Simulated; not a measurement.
# Ba2O6NaOs, PBE: a self-consistent calculation at fixed positions

Program: an electronic-structure code (development build), plane waves with its own PAW datasets. The cell is a slab in vacuum. It was generated, and needn't be a real material.

## Input

Lengths are in Å, energies in eV and positions fractional. Keys for the starting density, mixing and convergence are left out.

```yaml
crystal:
  lattice:
    - [5.91503, 0.0, 0.0]
    - [3.009279, 5.073058, 0.0]
    - [0.0, 0.0, 20.75895291]
  atoms:
    - { symbol: Ba, position: [0.373081, 0.368712, 0.4664759] }
    - { symbol: Ba, position: [0.04312, 0.051289, 0.58182231] }
    - { symbol: O, position: [0.515744, 0.543703, 0.58248186] }
    - { symbol: O, position: [0.876178, 0.350254, 0.46243489] }
    - { symbol: O, position: [0.881494, 0.889213, 0.45993546] }
    - { symbol: O, position: [0.512203, 0.090199, 0.5848003] }
    - { symbol: O, position: [0.338887, 0.90312, 0.46494934] }
    - { symbol: O, position: [0.047586, 0.55024, 0.59053812] }
    - { symbol: Na, position: [0.704721, 0.726407, 0.52870408] }
    - { symbol: Os, position: [0.04062, 0.050114, 0.40946189] }
kpoints:
  mp_grid: { grid: [4, 4, 1], shift: [0.5, 0.0, 0.0] }
magnetization:
  spin_polarized: false
scf:
  occupations: { method: fermi_dirac }
  lower_state_search: "off"
hamiltonian:
  pseudopotentials: { kind: paw }
  xc: pbe
efield:
  axis: 3
  dipole_correction: true
basis:
  ecutwfc: 420
```

## Result

- Free energy: -28166.6350 eV per cell, -2816.6635 eV per atom (its zero depends on the PAW datasets)
- Energy extrapolated to zero smearing: -28166.3709 eV per cell
- Valence electrons: 81
- k-points at the start of the run: 8
- Spin: not polarised

Electrons near each atom are the smooth valence density's integral over a sphere (radii in Å: Ba 1.40, O 0.95, Na 1.40, Os 1.40). The spheres may overlap, only waves up to 11 Å⁻¹ are summed, and the values aren't ionic charges.

| Atom | Electrons |
|---|---|
| Ba 1 | 7.34 |
| Ba 2 | 7.31 |
| O 3 | 5.32 |
| O 4 | 5.59 |
| O 5 | 5.55 |
| O 6 | 5.32 |
| O 7 | 5.58 |
| O 8 | 5.31 |
| Na 9 | 8.70 |
| Os 10 | 15.07 |

Long-wave Fourier components of the smooth valence density, as the integral over the cell of the density times exp(-iG·r), in electrons:

| h k l | d, Å | Re | Im |
|---|---|---|---|
| 0 0 1 | 20.759 | -72.8 | 0.98 |
| 0 0 2 | 10.380 | 51.3 | -1.14 |
| 0 0 3 | 6.920 | -24.0 | -0.22 |
| 0 0 4 | 5.190 | -0.46 | 3.22 |
| 1 1 0 | 5.133 | 6.52 | -8.32 |
| 1 0 0 | 5.087 | 11.1 | 0.34 |
| 0 1 0 | 5.073 | 12.2 | -0.37 |
| 1 1 1 | 4.983 | -8.43 | 0.47 |
| 1 1 -1 | 4.983 | -1.08 | 14.3 |
| 1 0 1 | 4.941 | -10.7 | -8.27 |
| 1 0 -1 | 4.941 | -6.91 | 5.99 |
| 0 1 1 | 4.928 | -13.3 | -7.77 |
| 0 1 -1 | 4.928 | -7.15 | 6.86 |
| 1 1 2 | 4.601 | 6.04 | 6.57 |

This state isn't known to be the ground state.
